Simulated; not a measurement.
# Br6Rb2Sc, r2SCAN: a self-consistent calculation at fixed positions

Program: an electronic-structure code (development build), plane waves with its own PAW datasets. The cell is disordered. It was generated, and needn't be a real material.

## Input

Lengths are in Å, energies in eV and positions fractional. Keys for the starting density, mixing and convergence are left out.

```yaml
crystal:
  lattice:
    - [6.026447, 0.925233, -0.064617]
    - [0.469084, 7.438039, 0.637901]
    - [1.841486, -0.647434, 7.309422]
  atoms:
    - { symbol: Br, position: [0.548111, 0.199918, 0.193067] }
    - { symbol: Br, position: [0.090345, 0.840013, 0.65529] }
    - { symbol: Br, position: [0.712944, 0.661181, 0.671337] }
    - { symbol: Br, position: [0.3811, 0.494748, 0.505905] }
    - { symbol: Br, position: [0.513714, 0.553337, 0.032966] }
    - { symbol: Br, position: [0.021566, 0.388687, 0.857142] }
    - { symbol: Rb, position: [0.971248, 0.24938, 0.422452] }
    - { symbol: Rb, position: [0.921606, 0.762181, 0.173262] }
    - { symbol: Sc, position: [0.376736, 0.010957, 0.891127] }
kpoints:
  mp_grid: { grid: [3, 3, 3], shift: [0.0, 0.5, 0.0] }
magnetization:
  spin_polarized: false
scf:
  occupations: { method: fermi_dirac }
  lower_state_search: "off"
hamiltonian:
  pseudopotentials: { kind: paw }
  xc: r2scan
total_charge: -2
basis:
  ecutwfc: 500
```

## Result

- Free energy: -25453.0127 eV per cell, -2828.1125 eV per atom (its zero depends on the PAW datasets)
- Energy extrapolated to zero smearing: -25452.9351 eV per cell
- Valence electrons: 73
- k-points at the start of the run: 14
- Spin: not polarised

Electrons near each atom are the smooth valence density's integral over a sphere (radii in Å: Br 1.40, Rb 1.40, Sc 1.40). The spheres may overlap, only waves up to 11 Å⁻¹ are summed, and the values aren't ionic charges.

| Atom | Electrons |
|---|---|
| Br 1 | 6.12 |
| Br 2 | 6.12 |
| Br 3 | 6.18 |
| Br 4 | 6.18 |
| Br 5 | 6.16 |
| Br 6 | 6.12 |
| Rb 7 | 7.47 |
| Rb 8 | 7.47 |
| Sc 9 | 9.19 |

Long-wave Fourier components of the smooth valence density, as its integral over the cell times exp(-iG·r), in electrons:

| h k l | d, Å | Re | Im |
|---|---|---|---|
| 0 0 1 | 7.380 | 3.70 | 4.43 |
| 0 1 0 | 7.306 | -4.70 | 1.80 |
| 1 0 0 | 5.813 | 0.25 | -1.88 |
| 0 1 -1 | 5.286 | 11.4 | 0.74 |
| 1 0 1 | 5.150 | -2.17 | -0.34 |
| 1 1 0 | 5.114 | -2.65 | -3.56 |
| 0 1 1 | 5.103 | -1.15 | 2.65 |
| 1 1 1 | 4.581 | 3.54 | -6.65 |
| 1 0 -1 | 4.145 | -14.5 | -1.24 |
| 1 -1 0 | 4.137 | 3.57 | -6.85 |
| 1 -1 1 | 3.915 | -4.45 | -11.3 |
| 1 1 -1 | 3.906 | -19.8 | 3.98 |
| 0 0 2 | 3.690 | 1.67 | -0.62 |
| 0 2 0 | 3.653 | -1.91 | -0.84 |

This state isn't known to be the ground state.
